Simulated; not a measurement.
# P2Pd2Ba, a composed functional: a self-consistent calculation at fixed positions

Program: an electronic-structure code (development build), plane waves with its own PAW datasets. The cell is a known structure type with other elements put in, at an estimated volume. It was generated, and needn't be a real material.

## Input

Lengths are in Å, energies in eV and positions fractional. Keys for the starting density, mixing and convergence are left out.

```yaml
crystal:
  lattice:
    - [0.0, 4.01114153, 0.0]
    - [4.01114153, 0.0, 0.0]
    - [2.00557127, 2.00557127, -6.38977154]
  atoms:
    - { symbol: P, position: [0.3523, 0.3523, 0.2954] }
    - { symbol: P, position: [0.6477, 0.6477, 0.7046] }
    - { symbol: Pd, position: [0.75, 0.25, 0.5] }
    - { symbol: Pd, position: [0.25, 0.75, 0.5] }
    - { symbol: Ba, position: [0.0, 0.0, 0.0] }
kpoints:
  mp_grid: { grid: [5, 5, 3], shift: [0.0, 0.0, 0.0] }
magnetization:
  spin_polarized: false
scf:
  occupations: { method: tetrahedron }
  lower_state_search: "off"
hamiltonian:
  pseudopotentials: { kind: paw }
  xc:
    exchange: { pbe: { weight: 1.0, kappa: 1.043, mu: 0.2453 } }
    correlation: pbe
basis:
  ecutwfc: 420
```

## Result

- Free energy: -21500.0477 eV per cell, -4300.0095 eV per atom (its zero depends on the PAW datasets)
- Valence electrons: 56
- k-points at the start of the run: 24
- Spin: not polarised

Electrons near each atom are the smooth valence density's integral over a sphere (radii in Å: P 1.39, Pd 1.40, Ba 1.40). The spheres may overlap, only waves up to 11 Å⁻¹ are summed, and the values aren't ionic charges.

| Atom | Electrons |
|---|---|
| P 1 | 4.79 |
| P 2 | 4.79 |
| Pd 3 | 17.60 |
| Pd 4 | 17.60 |
| Ba 5 | 7.38 |

Long-wave Fourier components of the smooth valence density, as its integral over the cell times exp(-iG·r), in electrons:

| h k l | d, Å | Re | Im |
|---|---|---|---|
| 0 0 1 | 6.390 | -27.1 | 0.00 |
| 0 1 0 | 3.827 | 1.66 | 0.00 |
| 0 1 1 | 3.827 | 1.66 | 0.00 |
| 1 0 0 | 3.827 | 1.66 | 0.00 |
| 1 0 1 | 3.827 | 1.66 | 0.00 |
| 0 0 2 | 3.195 | 24.6 | 0.00 |
| 0 1 2 | 2.920 | 6.26 | 0.00 |
| 0 1 -1 | 2.920 | 6.26 | 0.00 |
| 1 0 2 | 2.920 | 6.26 | 0.00 |
| 1 0 -1 | 2.920 | 6.26 | 0.00 |
| 1 -1 0 | 2.836 | -16.0 | 0.00 |
| 1 1 1 | 2.836 | -16.0 | 0.00 |
| 1 -1 1 | 2.592 | 22.3 | 0.00 |
| 1 -1 -1 | 2.592 | 22.3 | 0.00 |

This state isn't known to be the ground state.
